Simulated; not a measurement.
# Ta2Ga2C8, a composed functional: a self-consistent calculation at fixed positions

Program: an electronic-structure code (development build), plane waves with its own PAW datasets. The cell is disordered. It was generated, and needn't be a real material.

## Input

Lengths are in Å, energies in eV and positions fractional. Keys for the starting density, mixing and convergence are left out.

```yaml
crystal:
  lattice:
    - [6.430047, 1.468129, -0.120127]
    - [1.155656, 5.697515, -0.520069]
    - [-0.473659, -0.060928, 4.331203]
  atoms:
    - { symbol: Ta, position: [0.030957, 0.666938, 0.874057] }
    - { symbol: Ta, position: [0.391648, 0.398056, 0.382166] }
    - { symbol: Ga, position: [0.973363, 0.14102, 0.174907] }
    - { symbol: Ga, position: [0.533036, 0.680978, 0.822633] }
    - { symbol: C, position: [0.859787, 0.530304, 0.372229] }
    - { symbol: C, position: [0.634656, 0.290494, 0.925776] }
    - { symbol: C, position: [0.77367, 0.888991, 0.43188] }
    - { symbol: C, position: [0.246487, 0.142277, 0.855891] }
    - { symbol: C, position: [0.905048, 0.306864, 0.713903] }
    - { symbol: C, position: [0.521425, 0.973697, 0.14848] }
    - { symbol: C, position: [0.548012, 0.033267, 0.727403] }
    - { symbol: C, position: [0.24805, 0.878489, 0.475009] }
kpoints:
  mp_grid: { grid: [3, 4, 4], shift: [0.5, 0.5, 0.5] }
magnetization:
  spin_polarized: false
scf:
  occupations: { method: fermi_dirac, width: 0.052 }
  lower_state_search: "off"
hamiltonian:
  pseudopotentials: { kind: paw }
  xc: { exchange: { b88: 0.88, slater: 0.12 }, correlation: pbesol }
basis:
  ecutwfc: 420
```

## Result

- Free energy: -29422.7906 eV per cell, -2451.8992 eV per atom (its zero depends on the PAW datasets)
- Energy extrapolated to zero smearing: -29422.7644 eV per cell
- Valence electrons: 84
- k-points at the start of the run: 24
- Spin: not polarised

Electrons near each atom are the smooth valence density's integral over a sphere (radii in Å: Ta 1.40, Ga 1.40, C 1.06). The spheres may overlap, only waves up to 11 Å⁻¹ are summed, and the values aren't ionic charges.

| Atom | Electrons |
|---|---|
| Ta 1 | 10.82 |
| Ta 2 | 10.86 |
| Ga 3 | 12.17 |
| Ga 4 | 12.30 |
| C 5 | 3.40 |
| C 6 | 3.47 |
| C 7 | 3.40 |
| C 8 | 3.32 |
| C 9 | 3.35 |
| C 10 | 3.53 |
| C 11 | 3.55 |
| C 12 | 3.32 |

Long-wave Fourier components of the smooth valence density, as its integral over the cell times exp(-iG·r), in electrons:

| h k l | d, Å | Re | Im |
|---|---|---|---|
| 1 0 0 | 5.990 | -1.02 | 0.71 |
| 0 1 0 | 5.302 | -2.50 | 0.24 |
| 1 1 0 | 5.123 | 3.41 | -3.20 |
| 0 0 1 | 4.309 | 6.56 | 3.63 |
| 1 0 -1 | 3.646 | 6.34 | 11.1 |
| 1 1 -1 | 3.569 | -2.49 | -0.26 |
| 0 1 -1 | 3.481 | 17.6 | 8.54 |
| 1 0 1 | 3.366 | 3.59 | -5.38 |
| 1 -1 0 | 3.356 | 5.41 | 7.30 |
| 0 1 1 | 3.222 | -11.9 | -4.61 |
| 2 1 0 | 3.221 | 8.00 | -0.85 |
| 1 1 1 | 3.080 | 5.19 | -11.3 |
| 2 0 0 | 2.995 | 21.7 | 3.95 |
| 1 2 0 | 2.893 | -0.33 | -12.6 |

This state isn't known to be the ground state.
